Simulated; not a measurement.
# Ag6Sb2, PBE: a self-consistent calculation at fixed positions

Program: an electronic-structure code (development build), plane waves with its own PAW datasets. The cell is a known structure type with other elements put in, at an estimated volume, with no exact symmetry. It was generated, and needn't be a real material.

## Input

Lengths are in Å, energies in eV and positions fractional. Keys for the starting density, mixing and convergence are left out.

```yaml
crystal:
  lattice:
    - [6.05791868, 0.03680694, -0.02135435]
    - [0.02980259, 4.88035004, -0.0102536]
    - [-0.01868064, -0.01107853, 5.27333604]
  atoms:
    - { symbol: Ag, position: [0.258633, 0.005662, 0.836962] }
    - { symbol: Ag, position: [0.757686, 0.000243, 0.841913] }
    - { symbol: Ag, position: [0.755008, 0.493203, 0.171249] }
    - { symbol: Ag, position: [0.249778, 0.50763, 0.155993] }
    - { symbol: Sb, position: [0.991891, 0.017279, 0.321605] }
    - { symbol: Sb, position: [0.49875, 0.492432, 0.663887] }
    - { symbol: Ag, position: [0.998913, 0.497807, 0.674537] }
    - { symbol: Ag, position: [0.500563, 0.003877, 0.322787] }
kpoints:
  mp_grid: { grid: [3, 4, 4], shift: [0.5, 0.5, 0.5] }
magnetization:
  spin_polarized: false
scf:
  occupations: { method: cold, width: 0.1627 }
  lower_state_search: "off"
hamiltonian:
  pseudopotentials: { kind: paw }
  xc: pbe
basis:
  ecutwfc: 420
```

## Result

- Free energy: -58511.9610 eV per cell, -7313.9951 eV per atom (its zero depends on the PAW datasets)
- Energy extrapolated to zero smearing: -58511.9563 eV per cell
- Valence electrons: 144
- k-points at the start of the run: 24
- Spin: not polarised

Electrons near each atom are the smooth valence density's integral over a sphere (radii in Å: Ag 1.40, Sb 1.40). The spheres may overlap, only waves up to 11 Å⁻¹ are summed, and the values aren't ionic charges.

| Atom | Electrons |
|---|---|
| Ag 1 | 18.03 |
| Ag 2 | 18.04 |
| Ag 3 | 18.06 |
| Ag 4 | 18.03 |
| Sb 5 | 13.08 |
| Sb 6 | 13.07 |
| Ag 7 | 18.02 |
| Ag 8 | 18.03 |

Long-wave Fourier components of the smooth valence density, as its integral over the cell times exp(-iG·r), in electrons:

| h k l | d, Å | Re | Im |
|---|---|---|---|
| 1 0 0 | 6.058 | 0.44 | 0.72 |
| 0 0 1 | 5.273 | 8.06 | -0.95 |
| 0 1 0 | 4.880 | -0.04 | -2.98 |
| 1 0 -1 | 3.991 | -0.64 | -8.22 |
| 1 0 1 | 3.963 | 2.34 | 6.02 |
| 1 1 0 | 3.823 | -7.89 | 0.11 |
| 1 -1 0 | 3.778 | -9.63 | 1.05 |
| 0 1 -1 | 3.589 | 1.77 | -4.31 |
| 0 1 1 | 3.574 | 1.30 | 5.86 |
| 1 1 -1 | 3.107 | 3.92 | 2.73 |
| 1 1 1 | 3.084 | 2.31 | -0.03 |
| 1 -1 -1 | 3.073 | 1.50 | -0.43 |
| 1 -1 1 | 3.069 | 3.27 | 2.50 |
| 2 0 0 | 3.029 | -7.44 | 4.51 |

This state isn't known to be the ground state.
